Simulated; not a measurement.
# LiZnP, PBE: a self-consistent calculation at fixed positions

Program: an electronic-structure code (development build), plane waves with its own PAW datasets. The cell is a slab in vacuum. It was generated, and needn't be a real material.

## Input

Lengths are in Å, energies in eV and positions fractional. Keys for the starting density, mixing and convergence are left out.

```yaml
crystal:
  lattice:
    - [3.988487, 0.0, 0.0]
    - [-1.994537, -3.483697, 0.0]
    - [0.0, 0.0, 12.922597]
  atoms:
    - { symbol: Li, position: [0.190552, 0.863399, 0.076644] }
    - { symbol: Zn, position: [0.489325, 0.510549, 0.211827] }
    - { symbol: P, position: [0.845809, 0.207263, 0.107625] }
kpoints:
  mp_grid: { grid: [5, 5, 1], shift: [0.0, 0.5, 0.0] }
magnetization:
  spin_polarized: false
scf:
  occupations: { method: fermi_dirac }
  lower_state_search: "off"
hamiltonian:
  pseudopotentials: { kind: paw }
  xc: pbe
basis:
  ecutwfc: 420
```

## Result

- Free energy: -4279.1541 eV per cell, -1426.3847 eV per atom (its zero depends on the PAW datasets)
- Energy extrapolated to zero smearing: -4279.1482 eV per cell
- Valence electrons: 20
- k-points at the start of the run: 13
- Spin: not polarised

Electrons near each atom are the smooth valence density's integral over a sphere (radii in Å: Li 1.40, Zn 1.40, P 1.39). The spheres may overlap, only waves up to 11 Å⁻¹ are summed, and the values aren't ionic charges.

| Atom | Electrons |
|---|---|
| Li 1 | 3.00 |
| Zn 2 | 10.89 |
| P 3 | 4.40 |

Long-wave Fourier components of the smooth valence density, as its integral over the cell times exp(-iG·r), in electrons:

| h k l | d, Å | Re | Im |
|---|---|---|---|
| 0 0 1 | 12.923 | 9.10 | -15.7 |
| 0 0 2 | 6.461 | -7.34 | -11.3 |
| 0 0 3 | 4.308 | -7.78 | 2.31 |
| 0 1 0 | 3.484 | -7.06 | -0.23 |
| 1 -1 0 | 3.462 | 6.42 | 1.28 |
| 1 0 0 | 3.461 | -6.88 | -0.46 |
| 0 1 1 | 3.364 | -0.67 | 7.34 |
| 0 1 -1 | 3.364 | -0.46 | -7.83 |
| 1 -1 1 | 3.344 | 1.60 | -7.04 |
| 1 -1 -1 | 3.344 | -1.20 | 7.25 |
| 1 0 1 | 3.344 | -0.80 | 7.11 |
| 1 0 -1 | 3.344 | -0.26 | -7.70 |
| 0 0 4 | 3.231 | 2.33 | 4.52 |
| 0 1 2 | 3.066 | 7.94 | 2.37 |

This state isn't known to be the ground state.
